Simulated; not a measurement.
# C2H4Cl2F2, PBE: a self-consistent calculation at fixed positions

Program: an electronic-structure code (development build), plane waves with its own PAW datasets. The cell is strained, with displaced atoms. It was generated, and needn't be a real material.

## Input

Lengths are in Å, energies in eV and positions fractional. Keys for the starting density, mixing and convergence are left out.

```yaml
crystal:
  lattice:
    - [6.935706, 0.020643, -0.094895]
    - [0.012652, 4.164949, -0.058527]
    - [-1.674356, -0.072082, 4.830517]
  atoms:
    - { symbol: C, position: [0.185801, 0.825626, 0.345768] }
    - { symbol: C, position: [0.808342, 0.363129, 0.643711] }
    - { symbol: H, position: [0.165516, 0.609801, 0.307959] }
    - { symbol: H, position: [0.867014, 0.110986, 0.700317] }
    - { symbol: H, position: [0.26854, 0.881547, 0.598082] }
    - { symbol: H, position: [0.731742, 0.371291, 0.405122] }
    - { symbol: Cl, position: [0.370412, 0.999714, 0.173649] }
    - { symbol: Cl, position: [0.652573, 0.476331, 0.861379] }
    - { symbol: F, position: [0.020538, 0.036244, 0.273459] }
    - { symbol: F, position: [0.982378, 0.546188, 0.725839] }
kpoints:
  mp_grid: { grid: [3, 4, 4], shift: [0.5, 0.0, 0.5] }
magnetization:
  spin_polarized: false
scf:
  occupations: { method: fermi_dirac }
  lower_state_search: "off"
hamiltonian:
  pseudopotentials: { kind: paw }
  xc: pbe
basis:
  ecutwfc: 420
```

## Result

- Free energy: -4340.0825 eV per cell, -434.0083 eV per atom (its zero depends on the PAW datasets)
- Energy extrapolated to zero smearing: -4340.0825 eV per cell
- Valence electrons: 40
- k-points at the start of the run: 24
- Spin: not polarised

Electrons near each atom are the smooth valence density's integral over a sphere (radii in Å: C 1.06, H 0.66, Cl 1.28, F 0.96). The spheres may overlap, only waves up to 11 Å⁻¹ are summed, and the values aren't ionic charges.

| Atom | Electrons |
|---|---|
| C 1 | 4.56 |
| C 2 | 4.58 |
| H 3 | 1.13 |
| H 4 | 0.83 |
| H 5 | 0.72 |
| H 6 | 0.80 |
| Cl 7 | 6.20 |
| Cl 8 | 6.27 |
| F 9 | 6.79 |
| F 10 | 6.83 |

Long-wave Fourier components of the smooth valence density, as its integral over the cell times exp(-iG·r), in electrons:

| h k l | d, Å | Re | Im |
|---|---|---|---|
| 1 0 0 | 6.522 | 8.95 | 0.37 |
| 0 0 1 | 4.806 | -1.55 | -0.71 |
| 1 0 -1 | 4.709 | 6.09 | 0.00 |
| 0 1 0 | 4.164 | -0.33 | 0.00 |
| 1 -1 0 | 3.515 | -6.27 | -11.2 |
| 1 1 0 | 3.504 | 5.27 | -9.56 |
| 1 0 1 | 3.361 | -15.8 | 1.36 |
| 2 0 -1 | 3.264 | 0.89 | 0.01 |
| 2 0 0 | 3.261 | 4.15 | 0.01 |
| 0 1 -1 | 3.191 | -1.33 | 16.8 |
| 1 1 -1 | 3.158 | -1.33 | 5.77 |
| 0 1 1 | 3.104 | 0.68 | -17.3 |
| 1 -1 -1 | 3.082 | 1.49 | 5.74 |
| 1 -1 1 | 2.643 | 4.05 | -7.32 |

This state isn't known to be the ground state.
